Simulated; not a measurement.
# EuGeS4Li2, PBE: a self-consistent calculation at fixed positions

Program: an electronic-structure code (development build), plane waves with its own PAW datasets. The cell is disordered. It was generated, and needn't be a real material.

## Input

Lengths are in Å, energies in eV and positions fractional. Keys for the starting density, mixing and convergence are left out.

```yaml
crystal:
  lattice:
    - [5.546391, 1.297358, -0.525247]
    - [0.629057, 6.027365, -0.942265]
    - [1.069563, -0.535089, 5.593121]
  atoms:
    - { symbol: Eu, position: [0.676094, 0.742715, 0.034381] }
    - { symbol: Ge, position: [0.569581, 0.294779, 0.120117] }
    - { symbol: S, position: [0.768715, 0.416505, 0.502345] }
    - { symbol: S, position: [0.089473, 0.975297, 0.030481] }
    - { symbol: S, position: [0.238822, 0.200815, 0.38172] }
    - { symbol: S, position: [0.190796, 0.299734, 0.88495] }
    - { symbol: Li, position: [0.769847, 0.003861, 0.600379] }
    - { symbol: Li, position: [0.351723, 0.82197, 0.575624] }
kpoints:
  mp_grid: { grid: [4, 3, 3], shift: [0.0, 0.0, 0.5] }
magnetization:
  spin_polarized: false
scf:
  occupations: { method: fermi_dirac }
  lower_state_search: "off"
hamiltonian:
  pseudopotentials: { kind: paw }
  xc: pbe
basis:
  ecutwfc: 420
```

## Result

- Free energy: -17074.5130 eV per cell, -2134.3141 eV per atom (its zero depends on the PAW datasets)
- Energy extrapolated to zero smearing: -17074.0236 eV per cell
- Valence electrons: 61
- k-points at the start of the run: 19
- Spin: not polarised

Electrons near each atom are the smooth valence density's integral over a sphere (radii in Å: Eu 1.40, Ge 1.40, S 1.32, Li 1.40). The spheres may overlap, only waves up to 11 Å⁻¹ are summed, and the values aren't ionic charges.

| Atom | Electrons |
|---|---|
| Eu 1 | 14.67 |
| Ge 2 | 12.67 |
| S 3 | 5.19 |
| S 4 | 5.16 |
| S 5 | 5.11 |
| S 6 | 5.11 |
| Li 7 | 2.37 |
| Li 8 | 2.50 |

Long-wave Fourier components of the smooth valence density, as its integral over the cell times exp(-iG·r), in electrons:

| h k l | d, Å | Re | Im |
|---|---|---|---|
| 0 1 0 | 5.573 | -0.15 | -6.56 |
| 0 0 1 | 5.505 | 18.4 | -9.66 |
| 1 0 0 | 5.319 | -11.8 | 10.9 |
| 1 1 0 | 4.816 | -4.82 | -4.92 |
| 0 1 -1 | 4.561 | 5.99 | 3.92 |
| 1 0 1 | 4.169 | -3.56 | 15.9 |
| 1 1 -1 | 3.785 | -7.11 | 6.10 |
| 1 0 -1 | 3.554 | -11.9 | 0.39 |
| 0 1 1 | 3.486 | -5.48 | 5.48 |
| 1 1 1 | 3.483 | -0.74 | 0.45 |
| 1 -1 0 | 3.297 | 11.8 | -6.88 |
| 1 -1 1 | 3.210 | 3.85 | -4.94 |
| 1 2 0 | 2.945 | 11.8 | -8.97 |
| 2 1 0 | 2.832 | -2.70 | -5.07 |

This state isn't known to be the ground state.
